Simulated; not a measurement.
# Ag10Ti10BC2N, r2SCAN: a self-consistent calculation at fixed positions

Program: an electronic-structure code (development build), plane waves with its own PAW datasets. The cell is a stack of two films. It was generated, and needn't be a real material.

## Input

Lengths are in Å, energies in eV and positions fractional. Keys for the starting density, mixing and convergence are left out.

```yaml
crystal:
  lattice:
    - [3.174079, -0.060087, -0.064649]
    - [0.06951, -3.670047, -0.057362]
    - [-0.605941, 0.464759, 31.808727]
  atoms:
    - { symbol: Ag, position: [0.391555, 0.866553, 0.046255] }
    - { symbol: Ag, position: [0.379468, 0.211923, 0.137992] }
    - { symbol: Ag, position: [0.385038, 0.552362, 0.231704] }
    - { symbol: Ag, position: [0.395851, 0.874668, 0.32409] }
    - { symbol: Ag, position: [0.395658, 0.210859, 0.418747] }
    - { symbol: Ag, position: [0.395208, 0.555396, 0.510402] }
    - { symbol: Ag, position: [0.389056, 0.895127, 0.602288] }
    - { symbol: Ag, position: [0.406578, 0.236402, 0.695989] }
    - { symbol: Ag, position: [0.384075, 0.566648, 0.78837] }
    - { symbol: Ag, position: [0.377409, 0.889749, 0.880995] }
    - { symbol: Ti, position: [0.887916, 0.381856, 0.046748] }
    - { symbol: Ti, position: [0.910951, 0.708916, 0.138516] }
    - { symbol: Ti, position: [0.903019, 0.045551, 0.231544] }
    - { symbol: Ti, position: [0.88852, 0.374266, 0.325402] }
    - { symbol: Ti, position: [0.889318, 0.707993, 0.416378] }
    - { symbol: Ti, position: [0.892962, 0.058589, 0.508852] }
    - { symbol: Ti, position: [0.883048, 0.407882, 0.602094] }
    - { symbol: Ti, position: [0.884175, 0.721263, 0.695048] }
    - { symbol: Ti, position: [0.90572, 0.073831, 0.787233] }
    - { symbol: Ti, position: [0.885035, 0.408291, 0.87983] }
    - { symbol: B, position: [0.108279, 0.149108, 0.984482] }
    - { symbol: C, position: [0.834559, 0.157174, 0.953902] }
    - { symbol: C, position: [0.597819, 0.654023, 0.955039] }
    - { symbol: "N", position: [0.343275, 0.642896, 0.984176] }
kpoints:
  mp_grid: { grid: [6, 5, 1], shift: [0.5, 0.0, 0.0] }
magnetization:
  spin_polarized: false
scf:
  occupations: { method: methfessel_paxton, width: 0.0459 }
  lower_state_search: "off"
hamiltonian:
  pseudopotentials: { kind: paw }
  xc: r2scan
basis:
  ecutwfc: 500
```

## Result

- Free energy: -102096.4059 eV per cell, -4254.0169 eV per atom (its zero depends on the PAW datasets)
- Energy extrapolated to zero smearing: -102096.4057 eV per cell
- Valence electrons: 326
- k-points at the start of the run: 15
- Spin: not polarised

Electrons near each atom are the smooth valence density's integral over a sphere (radii in Å: Ag 1.40, Ti 1.40, B 1.15, C 1.06, N 1.02). The spheres may overlap, only waves up to 11 Å⁻¹ are summed, and the values aren't ionic charges.

| Atom | Electrons |
|---|---|
| Ag 1 | 18.71 |
| Ag 2 | 18.54 |
| Ag 3 | 18.53 |
| Ag 4 | 18.53 |
| Ag 5 | 18.53 |
| Ag 6 | 18.53 |
| Ag 7 | 18.53 |
| Ag 8 | 18.54 |
| Ag 9 | 18.54 |
| Ag 10 | 18.52 |
| Ti 11 | 11.24 |
| Ti 12 | 11.13 |
| Ti 13 | 11.11 |
| Ti 14 | 11.11 |
| Ti 15 | 11.11 |
| Ti 16 | 11.10 |
| Ti 17 | 11.11 |
| Ti 18 | 11.12 |
| Ti 19 | 11.12 |
| Ti 20 | 11.11 |
| B 21 | 3.63 |
| C 22 | 4.05 |
| C 23 | 4.27 |
| N 24 | 5.34 |

Long-wave Fourier components of the smooth valence density, as its integral over the cell times exp(-iG·r), in electrons:

| h k l | d, Å | Re | Im |
|---|---|---|---|
| 0 0 1 | 31.779 | -8.17 | -2.32 |
| 0 0 2 | 15.890 | -7.12 | -5.13 |
| 0 0 3 | 10.593 | -7.28 | -8.34 |
| 0 0 4 | 7.945 | -4.86 | -10.8 |
| 0 0 5 | 6.356 | -4.22 | -12.9 |
| 0 0 6 | 5.297 | -1.74 | -14.9 |
| 0 0 7 | 4.540 | 3.72 | -18.2 |
| 0 0 8 | 3.972 | 8.10 | -19.4 |
| 0 1 0 | 3.667 | 0.18 | 7.81 |
| 0 1 -1 | 3.655 | 4.95 | 8.26 |
| 0 1 1 | 3.631 | 1.22 | 4.70 |
| 0 1 -2 | 3.596 | 12.1 | 4.12 |
| 0 1 2 | 3.550 | -0.08 | 5.28 |
| 0 0 9 | 3.531 | 19.0 | -27.7 |

This state isn't known to be the ground state.
